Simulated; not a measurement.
# RbFe, PBE: a self-consistent calculation at fixed positions

Program: an electronic-structure code (development build), plane waves with its own PAW datasets. The cell is a known structure type with other elements put in, then strained and with its atoms displaced. It was generated, and needn't be a real material.

## Input

Lengths are in Å, energies in eV and positions fractional. Keys for the starting density, mixing and convergence are left out.

```yaml
crystal:
  lattice:
    - [3.8929, 0.013636, -0.020816]
    - [0.013636, 3.998876, 0.077018]
    - [-0.020816, 0.077018, 4.0932]
  atoms:
    - { symbol: Rb, position: [0.567711, 0.552626, 0.508227] }
    - { symbol: Fe, position: [0.0147, 0.110104, 0.950414] }
kpoints:
  mp_grid: { grid: [5, 5, 5], shift: [0.0, 0.5, 0.0] }
magnetization:
  spin_polarized: false
scf:
  occupations: { method: fermi_dirac }
  lower_state_search: "off"
hamiltonian:
  pseudopotentials: { kind: paw }
  xc: pbe
basis:
  ecutwfc: 420
```

## Result

- Free energy: -7742.9773 eV per cell, -3871.4886 eV per atom (its zero depends on the PAW datasets)
- Energy extrapolated to zero smearing: -7742.7729 eV per cell
- Valence electrons: 25
- k-points at the start of the run: 63
- Spin: not polarised

Electrons near each atom are the smooth valence density's integral over a sphere (radii in Å: Rb 1.40, Fe 1.40). The spheres may overlap, only waves up to 11 Å⁻¹ are summed, and the values aren't ionic charges.

| Atom | Electrons |
|---|---|
| Rb 1 | 7.51 |
| Fe 2 | 15.01 |

Long-wave Fourier components of the smooth valence density, as its integral over the cell times exp(-iG·r), in electrons:

| h k l | d, Å | Re | Im |
|---|---|---|---|
| 0 0 1 | 4.091 | 6.89 | 4.32 |
| 0 1 0 | 3.997 | 4.79 | -6.51 |
| 1 0 0 | 3.893 | 7.92 | 1.04 |
| 0 1 1 | 2.915 | 14.1 | -5.65 |
| 1 0 -1 | 2.835 | 13.7 | -5.76 |
| 0 1 -1 | 2.806 | 9.52 | -10.3 |
| 1 0 1 | 2.805 | 14.1 | 0.67 |
| 1 1 0 | 2.799 | 10.5 | -10.3 |
| 1 -1 0 | 2.779 | 12.7 | 5.82 |
| 1 -1 -1 | 2.336 | 6.52 | 2.87 |
| 1 1 1 | 2.331 | 6.71 | -2.41 |
| 1 1 -1 | 2.290 | 2.34 | -6.76 |
| 1 -1 1 | 2.263 | 3.21 | 7.84 |
| 0 0 2 | 2.045 | 9.01 | 4.87 |

This state isn't known to be the ground state.
